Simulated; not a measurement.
# Lu, r2SCAN: a self-consistent calculation at fixed positions

Program: an electronic-structure code (development build), plane waves with its own PAW datasets. The system is an isolated atom, molecule or cluster in a periodic box.

## Input

Lengths are in Å, energies in eV and positions fractional. Keys for the starting density, mixing and convergence are left out.

```yaml
crystal:
  lattice:
    - [8.271638, 0.0, 0.0]
    - [0.0, 7.685928, 0.0]
    - [0.0, 0.0, 8.128111]
  atoms:
    - { symbol: Lu, position: [0.5, 0.5, 0.5], spin: 1.0 }
kpoints:
  mp_grid: { grid: [1, 1, 1], shift: [0.0, 0.0, 0.0] }
magnetization:
  spin_polarized: true
scf:
  occupations: { method: fermi_dirac, width: 0.0484 }
hamiltonian:
  pseudopotentials: { kind: paw }
  xc: r2scan
basis:
  ecutwfc: 500
```

## Result

- Free energy: -14739.6125 eV per cell, -14739.6125 eV per atom (its zero depends on the PAW datasets)
- Energy extrapolated to zero smearing: -14739.6124 eV per cell
- Valence electrons: 25
- k-points at the start of the run: 1
- Spin: collinear
- Total spin moment of the cell: about 1.0 μB

Electrons near each atom are the smooth valence density's integral over a sphere (radii in Å: Lu 1.40). The spheres may overlap, only waves up to 11 Å⁻¹ are summed, and the values aren't ionic charges. The spin moments are the program's own, from other spheres that don't overlap.

| Atom | Electrons | Spin moment, μB |
|---|---|---|
| Lu 1 | 22.70 | 0.98 |

Long-wave Fourier components of the smooth valence density, as its integral over the cell times exp(-iG·r), in electrons:

| h k l | d, Å | Re | Im |
|---|---|---|---|
| 1 0 0 | 8.272 | -23.4 | 0.00 |
| 0 0 1 | 8.128 | -23.2 | 0.00 |
| 0 1 0 | 7.686 | -23.0 | 0.00 |
| 1 0 1 | 5.798 | 21.9 | 0.00 |
| 1 0 -1 | 5.798 | 21.9 | 0.00 |
| 1 1 0 | 5.630 | 21.8 | 0.00 |
| 1 -1 0 | 5.630 | 21.8 | 0.00 |
| 0 1 1 | 5.585 | 21.6 | 0.00 |
| 0 1 -1 | 5.585 | 21.6 | 0.00 |
| 1 1 1 | 4.628 | -20.6 | 0.00 |
| 1 1 -1 | 4.628 | -20.6 | 0.00 |
| 1 -1 1 | 4.628 | -20.6 | 0.00 |
| 1 -1 -1 | 4.628 | -20.6 | 0.00 |
| 2 0 0 | 4.136 | 20.1 | 0.00 |

This state isn't known to be the ground state.
